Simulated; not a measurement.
# V2Rb2Br6, a composed functional: a self-consistent calculation at fixed positions

Program: an electronic-structure code (development build), plane waves with its own PAW datasets. The cell is a known structure type with other elements put in, then strained and with its atoms displaced. It was generated, and needn't be a real material.

## Input

Lengths are in Å, energies in eV and positions fractional. Keys for the starting density, mixing and convergence are left out.

```yaml
crystal:
  lattice:
    - [3.692836, 6.635085, -0.032414]
    - [-3.782227, 6.686694, -0.030342]
    - [-0.00173, -0.03025, 6.336012]
  atoms:
    - { symbol: V, position: [0.979844, 0.025251, 0.994514] }
    - { symbol: V, position: [0.020159, 0.995207, 0.506784] }
    - { symbol: Rb, position: [0.321208, 0.333321, 0.761342] }
    - { symbol: Rb, position: [0.657331, 0.671893, 0.271434] }
    - { symbol: Br, position: [0.154385, 0.169313, 0.27247] }
    - { symbol: Br, position: [0.850612, 0.336005, 0.752062] }
    - { symbol: Br, position: [0.698228, 0.142607, 0.229086] }
    - { symbol: Br, position: [0.831974, 0.841482, 0.749429] }
    - { symbol: Br, position: [0.171767, 0.676758, 0.26692] }
    - { symbol: Br, position: [0.336888, 0.837636, 0.724834] }
kpoints:
  mp_grid: { grid: [3, 3, 3], shift: [0.5, 0.0, 0.0] }
magnetization:
  spin_polarized: false
scf:
  occupations: { method: fermi_dirac }
  lower_state_search: "off"
hamiltonian:
  pseudopotentials: { kind: paw }
  xc:
    exchange: { pbe: { weight: 1.0, kappa: 1.055, mu: 0.1572 } }
    correlation: pbesol
basis:
  ecutwfc: 420
```

## Result

- Free energy: -28827.8680 eV per cell, -2882.7868 eV per atom (its zero depends on the PAW datasets)
- Energy extrapolated to zero smearing: -28827.6019 eV per cell
- Valence electrons: 86
- k-points at the start of the run: 14
- Spin: not polarised

Electrons near each atom are the smooth valence density's integral over a sphere (radii in Å: V 1.40, Rb 1.40, Br 1.40). The spheres may overlap, only waves up to 11 Å⁻¹ are summed, and the values aren't ionic charges.

| Atom | Electrons |
|---|---|
| V 1 | 11.95 |
| V 2 | 11.99 |
| Rb 3 | 7.43 |
| Rb 4 | 7.43 |
| Br 5 | 6.12 |
| Br 6 | 6.11 |
| Br 7 | 6.17 |
| Br 8 | 6.08 |
| Br 9 | 6.10 |
| Br 10 | 6.13 |

Long-wave Fourier components of the smooth valence density, as its integral over the cell times exp(-iG·r), in electrons:

| h k l | d, Å | Re | Im |
|---|---|---|---|
| 1 1 0 | 6.660 | 21.8 | -2.85 |
| 0 1 0 | 6.557 | 23.1 | -0.88 |
| 1 0 0 | 6.481 | 23.3 | -0.12 |
| 0 0 1 | 6.336 | -2.00 | 1.03 |
| 1 1 -1 | 4.612 | 2.45 | 4.30 |
| 1 1 1 | 4.569 | -2.00 | 1.92 |
| 0 1 -1 | 4.566 | -3.17 | -4.27 |
| 0 1 1 | 4.547 | 2.97 | -4.04 |
| 1 0 -1 | 4.542 | -3.00 | 3.06 |
| 1 0 1 | 4.519 | 2.72 | 4.67 |
| 1 2 0 | 3.840 | 21.5 | -0.57 |
| 2 1 0 | 3.795 | 21.2 | -0.52 |
| 1 -1 0 | 3.737 | 21.1 | 4.31 |
| 2 2 0 | 3.330 | 2.50 | -1.71 |

This state isn't known to be the ground state.
